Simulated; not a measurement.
# Pt6B2Eu2, PBE +U: a self-consistent calculation at fixed positions

Program: an electronic-structure code (development build), plane waves with its own PAW datasets. The cell is a known structure type with other elements put in, at an estimated volume. It was generated, and needn't be a real material.

## Input

Lengths are in Å, energies in eV and positions fractional. Keys for the starting density, mixing and convergence are left out.

```yaml
crystal:
  lattice:
    - [4.07033822, 4.07033822, 0.0]
    - [4.07033822, -4.07033822, 0.0]
    - [0.0, 0.0, 5.15042117]
  atoms:
    - { symbol: Pt, position: [0.0, 0.5, 0.1059] }
    - { symbol: Pt, position: [0.5, 0.0, 0.1059] }
    - { symbol: B, position: [0.0, 0.5, 0.662] }
    - { symbol: B, position: [0.5, 0.0, 0.662] }
    - { symbol: Pt, position: [0.25, 0.75, 0.5] }
    - { symbol: Pt, position: [0.75, 0.25, 0.5] }
    - { symbol: Pt, position: [0.25, 0.25, 0.5] }
    - { symbol: Pt, position: [0.75, 0.75, 0.5] }
    - { symbol: Eu, position: [0.0, 0.0, 0.0], spin: 7.0 }
    - { symbol: Eu, position: [0.5, 0.5, 0.0], spin: 7.0 }
kpoints:
  mp_grid: { grid: [3, 3, 4], shift: [0.0, 0.0, 0.5] }
magnetization:
  spin_polarized: true
scf:
  occupations: { method: fermi_dirac }
hamiltonian:
  pseudopotentials: { kind: paw }
  xc: pbe
  hubbard:
    projectors: all-electron-ortho-atomic
    sites: [{ species: Eu, l: f, u_eff: 4.17 }]
basis:
  ecutwfc: 420
```

## Result

- Free energy: -92989.0158 eV per cell, -9298.9016 eV per atom (its zero depends on the PAW datasets)
- Energy extrapolated to zero smearing: -92988.9270 eV per cell
- Valence electrons: 148
- k-points at the start of the run: 18 (the crystal's symmetry wasn't imposed)
- Spin: collinear
- Total spin moment of the cell: about 13.2 μB

Electrons near each atom are the smooth valence density's integral over a sphere (radii in Å: Pt 1.40, B 1.15, Eu 1.40). The spheres may overlap, only waves up to 11 Å⁻¹ are summed, and the values aren't ionic charges. The spin moments are the program's own, from other spheres that don't overlap.

| Atom | Electrons | Spin moment, μB |
|---|---|---|
| Pt 1 | 17.07 | -0.07 |
| Pt 2 | 17.07 | -0.07 |
| B 3 | 2.94 | -0.02 |
| B 4 | 2.94 | -0.02 |
| Pt 5 | 17.05 | -0.04 |
| Pt 6 | 17.05 | -0.04 |
| Pt 7 | 17.05 | -0.04 |
| Pt 8 | 17.05 | -0.04 |
| Eu 9 | 14.88 | 6.63 |
| Eu 10 | 14.88 | 6.63 |

Long-wave Fourier components of the smooth valence density, as its integral over the cell times exp(-iG·r), in electrons:

| h k l | d, Å | Re | Im |
|---|---|---|---|
| 0 0 1 | 5.150 | -11.4 | -14.6 |
| 1 1 0 | 4.070 | -6.66 | 0.00 |
| 1 -1 0 | 4.070 | -6.66 | 0.00 |
| 1 1 1 | 3.193 | 3.77 | 11.6 |
| 1 1 -1 | 3.193 | 3.77 | -11.6 |
| 1 -1 1 | 3.193 | 3.77 | 11.6 |
| 1 -1 -1 | 3.193 | 3.77 | -11.6 |
| 0 2 0 | 2.878 | 0.38 | 0.00 |
| 2 0 0 | 2.878 | 0.38 | 0.00 |
| 0 0 2 | 2.575 | 57.0 | -19.9 |
| 0 2 1 | 2.513 | 65.2 | -9.45 |
| 0 2 -1 | 2.513 | 65.2 | 9.45 |
| 2 0 1 | 2.513 | 65.2 | -9.45 |
| 2 0 -1 | 2.513 | 65.2 | 9.45 |

This state isn't known to be the ground state.
